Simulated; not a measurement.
# ZnCa2N6H12Ge4, revPBE: a self-consistent calculation at fixed positions

Program: an electronic-structure code (development build), plane waves with its own PAW datasets. The cell is a stack of two films. It was generated, and needn't be a real material.

## Input

Lengths are in Å, energies in eV and positions fractional. Keys for the starting density, mixing and convergence are left out.

```yaml
crystal:
  lattice:
    - [6.686665, -0.056805, -0.013685]
    - [0.490736, -3.523854, 0.013316]
    - [-0.02211, -0.04452, 11.017301]
  atoms:
    - { symbol: Zn, position: [0.852254, 0.248681, 0.292982] }
    - { symbol: Ca, position: [0.098171, 0.575163, 0.082146] }
    - { symbol: Ca, position: [0.462335, 0.965839, 0.186601] }
    - { symbol: "N", position: [0.434251, 0.341662, 0.024467] }
    - { symbol: "N", position: [0.111616, 0.020573, 0.21279] }
    - { symbol: H, position: [0.21714, 0.662983, 0.574165] }
    - { symbol: H, position: [0.729912, 0.680038, 0.901374] }
    - { symbol: H, position: [0.510204, 0.477933, 0.445003] }
    - { symbol: H, position: [0.015807, 0.532695, 0.763898] }
    - { symbol: H, position: [0.804165, 0.634295, 0.578605] }
    - { symbol: H, position: [0.339281, 0.66174, 0.914296] }
    - { symbol: H, position: [0.968667, 0.601055, 0.395957] }
    - { symbol: H, position: [0.528279, 0.558449, 0.713202] }
    - { symbol: Ge, position: [0.022586, 0.100837, 0.596131] }
    - { symbol: Ge, position: [0.526867, 0.140114, 0.885159] }
    - { symbol: Ge, position: [0.493889, 0.083923, 0.579589] }
    - { symbol: Ge, position: [0.988602, 0.090672, 0.911777] }
    - { symbol: H, position: [0.737062, 0.114558, 0.42404] }
    - { symbol: H, position: [0.240842, 0.072462, 0.740284] }
    - { symbol: H, position: [0.265087, 0.094658, 0.413015] }
    - { symbol: H, position: [0.765422, 0.112298, 0.718684] }
    - { symbol: "N", position: [0.758459, 0.598035, 0.445889] }
    - { symbol: "N", position: [0.275536, 0.567696, 0.733008] }
    - { symbol: "N", position: [0.24883, 0.590285, 0.427071] }
    - { symbol: "N", position: [0.758301, 0.580242, 0.73217] }
kpoints:
  mp_grid: { grid: [3, 5, 2], shift: [0.5, 0.0, 0.0] }
magnetization:
  spin_polarized: false
scf:
  occupations: { method: fermi_dirac, width: 0.0133 }
  lower_state_search: "off"
hamiltonian:
  pseudopotentials: { kind: paw }
  xc: revpbe
basis:
  ecutwfc: 420
```

## Result

- Free energy: -26634.9666 eV per cell, -1065.3987 eV per atom (its zero depends on the PAW datasets)
- Energy extrapolated to zero smearing: -26634.9638 eV per cell
- Valence electrons: 130
- k-points at the start of the run: 16
- Spin: not polarised

Electrons near each atom are the smooth valence density's integral over a sphere (radii in Å: Zn 1.40, Ca 1.40, N 1.02, H 0.66, Ge 1.40). The spheres may overlap, only waves up to 11 Å⁻¹ are summed, and the values aren't ionic charges.

| Atom | Electrons |
|---|---|
| Zn 1 | 11.43 |
| Ca 2 | 8.90 |
| Ca 3 | 8.57 |
| N 4 | 4.88 |
| N 5 | 4.69 |
| H 6 | 0.54 |
| H 7 | 0.54 |
| H 8 | 0.51 |
| H 9 | 0.49 |
| H 10 | 0.56 |
| H 11 | 0.50 |
| H 12 | 0.53 |
| H 13 | 0.54 |
| Ge 14 | 12.51 |
| Ge 15 | 13.18 |
| Ge 16 | 12.46 |
| Ge 17 | 12.60 |
| H 18 | 0.57 |
| H 19 | 0.50 |
| H 20 | 0.49 |
| H 21 | 0.52 |
| N 22 | 4.56 |
| N 23 | 4.42 |
| N 24 | 4.37 |
| N 25 | 4.47 |

Long-wave Fourier components of the smooth valence density, as its integral over the cell times exp(-iG·r), in electrons:

| h k l | d, Å | Re | Im |
|---|---|---|---|
| 0 0 1 | 11.017 | -0.37 | 9.89 |
| 1 0 0 | 6.615 | 4.38 | -2.03 |
| 1 0 -1 | 5.684 | -0.26 | 0.24 |
| 1 0 1 | 5.658 | -1.10 | -12.1 |
| 0 0 2 | 5.508 | 5.31 | -2.50 |
| 1 0 -2 | 4.244 | 12.0 | -7.01 |
| 1 0 2 | 4.222 | -16.7 | -5.53 |
| 0 0 3 | 3.672 | -3.39 | 27.0 |
| 0 1 0 | 3.519 | 20.6 | -24.7 |
| 0 1 1 | 3.361 | 4.81 | 3.98 |
| 0 1 -1 | 3.345 | -3.70 | -9.03 |
| 1 1 0 | 3.315 | 3.99 | 0.15 |
| 2 0 0 | 3.307 | 30.9 | 2.57 |
| 1 0 -3 | 3.218 | 19.4 | 2.47 |

This state isn't known to be the ground state.
